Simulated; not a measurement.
# Rh3Nb, PBE: a self-consistent calculation at fixed positions

Program: an electronic-structure code (development build), plane waves with its own PAW datasets. The cell is a known structure type with other elements put in, then strained and with its atoms displaced. It was generated, and needn't be a real material.

## Input

Lengths are in Å, energies in eV and positions fractional. Keys for the starting density, mixing and convergence are left out.

```yaml
crystal:
  lattice:
    - [3.810995, -0.000354, -0.042861]
    - [-0.000354, 3.842333, 0.017918]
    - [-0.042861, 0.017918, 3.790043]
  atoms:
    - { symbol: Rh, position: [0.986199, 0.4941, 0.480235] }
    - { symbol: Rh, position: [0.443748, 0.956858, 0.498015] }
    - { symbol: Rh, position: [0.465381, 0.52334, 0.019935] }
    - { symbol: Nb, position: [0.000768, 0.012922, 0.041572] }
kpoints:
  mp_grid: { grid: [5, 5, 5], shift: [0.5, 0.0, 0.0] }
magnetization:
  spin_polarized: false
scf:
  occupations: { method: fermi_dirac }
  lower_state_search: "off"
hamiltonian:
  pseudopotentials: { kind: paw }
  xc: pbe
basis:
  ecutwfc: 420
```

## Result

- Free energy: -23762.0115 eV per cell, -5940.5029 eV per atom (its zero depends on the PAW datasets)
- Energy extrapolated to zero smearing: -23761.9737 eV per cell
- Valence electrons: 64
- k-points at the start of the run: 63
- Spin: not polarised

Electrons near each atom are the smooth valence density's integral over a sphere (radii in Å: Rh 1.40, Nb 1.40). The spheres may overlap, only waves up to 11 Å⁻¹ are summed, and the values aren't ionic charges.

| Atom | Electrons |
|---|---|
| Rh 1 | 16.71 |
| Rh 2 | 16.76 |
| Rh 3 | 16.70 |
| Nb 4 | 11.75 |

Long-wave Fourier components of the smooth valence density, as its integral over the cell times exp(-iG·r), in electrons:

| h k l | d, Å | Re | Im |
|---|---|---|---|
| 0 1 0 | 3.842 | -4.51 | 4.08 |
| 1 0 0 | 3.810 | -3.13 | -6.09 |
| 0 0 1 | 3.789 | -4.44 | -5.51 |
| 1 0 -1 | 2.718 | -3.96 | 1.89 |
| 0 1 1 | 2.711 | -3.49 | -0.56 |
| 1 -1 0 | 2.705 | -4.37 | 2.61 |
| 1 1 0 | 2.705 | -1.89 | -6.76 |
| 0 1 -1 | 2.685 | -3.56 | -2.00 |
| 1 0 1 | 2.657 | -4.32 | -1.05 |
| 1 -1 -1 | 2.226 | 26.5 | 5.08 |
| 1 1 -1 | 2.212 | 25.8 | 6.67 |
| 1 1 1 | 2.192 | 25.1 | 4.49 |
| 1 -1 1 | 2.179 | 26.4 | 3.01 |
| 0 2 0 | 1.921 | 20.8 | 1.33 |

This state isn't known to be the ground state.
